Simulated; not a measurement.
# S, PBE: a self-consistent calculation at fixed positions

Program: an electronic-structure code (development build), plane waves with its own PAW datasets. The system is an isolated atom, molecule or cluster in a periodic box.

## Input

Lengths are in Å, energies in eV and positions fractional. Keys for the starting density, mixing and convergence are left out.

```yaml
crystal:
  lattice:
    - [9.292305, 0.0, 0.0]
    - [0.0, 8.877884, 0.0]
    - [0.0, 0.0, 5.349062]
  atoms:
    - { symbol: S, position: [0.970334, 0.607967, 0.683892] }
kpoints:
  mp_grid: { grid: [1, 1, 1], shift: [0.0, 0.0, 0.0] }
magnetization:
  spin_polarized: false
scf:
  occupations: { method: fermi_dirac }
  lower_state_search: "off"
hamiltonian:
  pseudopotentials: { kind: paw }
  xc: pbe
basis:
  ecutwfc: 420
```

## Result

- Free energy: -898.2805 eV per cell, -898.2805 eV per atom (its zero depends on the PAW datasets)
- Energy extrapolated to zero smearing: -898.0902 eV per cell
- Valence electrons: 6
- k-points at the start of the run: 1
- Spin: not polarised

Electrons near each atom are the smooth valence density's integral over a sphere (radii in Å: S 1.32). The spheres may overlap, only waves up to 11 Å⁻¹ are summed, and the values aren't ionic charges.

| Atom | Electrons |
|---|---|
| S 1 | 4.70 |

Long-wave Fourier components of the smooth valence density, as its integral over the cell times exp(-iG·r), in electrons:

| h k l | d, Å | Re | Im |
|---|---|---|---|
| 1 0 0 | 9.292 | 5.35 | 1.01 |
| 0 1 0 | 8.878 | -4.20 | 3.38 |
| 1 1 0 | 6.419 | -4.32 | 2.31 |
| 1 -1 0 | 6.419 | -3.18 | -3.73 |
| 0 0 1 | 5.349 | -1.83 | 4.16 |
| 2 0 0 | 4.646 | 3.82 | 1.49 |
| 1 0 1 | 4.636 | -2.34 | 3.41 |
| 1 0 -1 | 4.636 | -0.94 | -4.03 |
| 0 1 1 | 4.582 | -1.07 | -3.96 |
| 0 1 -1 | 4.582 | 3.64 | 1.88 |
| 0 2 0 | 4.439 | 0.84 | -3.86 |
| 2 1 0 | 4.117 | -3.53 | 1.11 |
| 2 -1 0 | 4.117 | -1.84 | -3.21 |
| 1 1 1 | 4.109 | -0.29 | -3.73 |

This state isn't known to be the ground state.
